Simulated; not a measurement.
# Au2Si2Ce, r2SCAN: a self-consistent calculation at fixed positions

Program: an electronic-structure code (development build), plane waves with its own PAW datasets. The cell is strained, with displaced atoms. It was generated, and needn't be a real material.

## Input

Lengths are in Å, energies in eV and positions fractional. Keys for the starting density, mixing and convergence are left out.

```yaml
crystal:
  lattice:
    - [-0.006976, 4.365729, -0.015089]
    - [4.409603, -0.006976, -0.024878]
    - [2.23085, 2.197291, -5.2678]
  atoms:
    - { symbol: Au, position: [0.77328, 0.236032, 0.502977] }
    - { symbol: Au, position: [0.269789, 0.806376, 0.499864] }
    - { symbol: Si, position: [0.341248, 0.365901, 0.271231] }
    - { symbol: Si, position: [0.671205, 0.605016, 0.758217] }
    - { symbol: Ce, position: [0.075485, 0.050085, 0.998744] }
kpoints:
  mp_grid: { grid: [5, 5, 4], shift: [0.5, 0.5, 0.5] }
magnetization:
  spin_polarized: false
scf:
  occupations: { method: fermi_dirac, width: 0.0518 }
  lower_state_search: standard
hamiltonian:
  pseudopotentials: { kind: paw }
  xc: r2scan
basis:
  ecutwfc: 500
```

## Result

- Free energy: -34196.7620 eV per cell, -6839.3524 eV per atom (its zero depends on the PAW datasets)
- Energy extrapolated to zero smearing: -34196.7323 eV per cell
- Valence electrons: 58
- k-points at the start of the run: 50
- Spin: not polarised

Electrons near each atom are the smooth valence density's integral over a sphere (radii in Å: Au 1.40, Si 1.40, Ce 1.40). The spheres may overlap, only waves up to 11 Å⁻¹ are summed, and the values aren't ionic charges.

| Atom | Electrons |
|---|---|
| Au 1 | 18.12 |
| Au 2 | 18.12 |
| Si 3 | 3.67 |
| Si 4 | 3.39 |
| Ce 5 | 9.23 |

Long-wave Fourier components of the smooth valence density, as the integral over the cell of the density times exp(-iG·r), in electrons:

| h k l | d, Å | Re | Im |
|---|---|---|---|
| 0 0 1 | 5.247 | -23.9 | 0.36 |
| 0 1 1 | 4.082 | -2.15 | -1.24 |
| 0 1 0 | 4.049 | 9.75 | -3.25 |
| 1 0 1 | 4.041 | 2.09 | -2.56 |
| 1 0 0 | 4.021 | 4.25 | -3.08 |
| 1 -1 0 | 3.107 | -16.7 | -1.02 |
| 1 1 1 | 3.097 | -17.2 | 3.11 |
| 0 1 2 | 2.756 | 9.17 | -1.92 |
| 1 0 2 | 2.739 | 4.90 | -1.98 |
| 0 1 -1 | 2.726 | -0.28 | -0.40 |
| 1 0 -1 | 2.721 | 4.59 | -1.67 |
| 1 1 2 | 2.682 | 22.6 | -8.38 |
| 1 -1 -1 | 2.677 | 23.6 | -0.43 |
| 1 -1 1 | 2.670 | 24.2 | -0.83 |

This state isn't known to be the ground state. Spin polarisation was switched off, and a magnetic state may lie much lower.
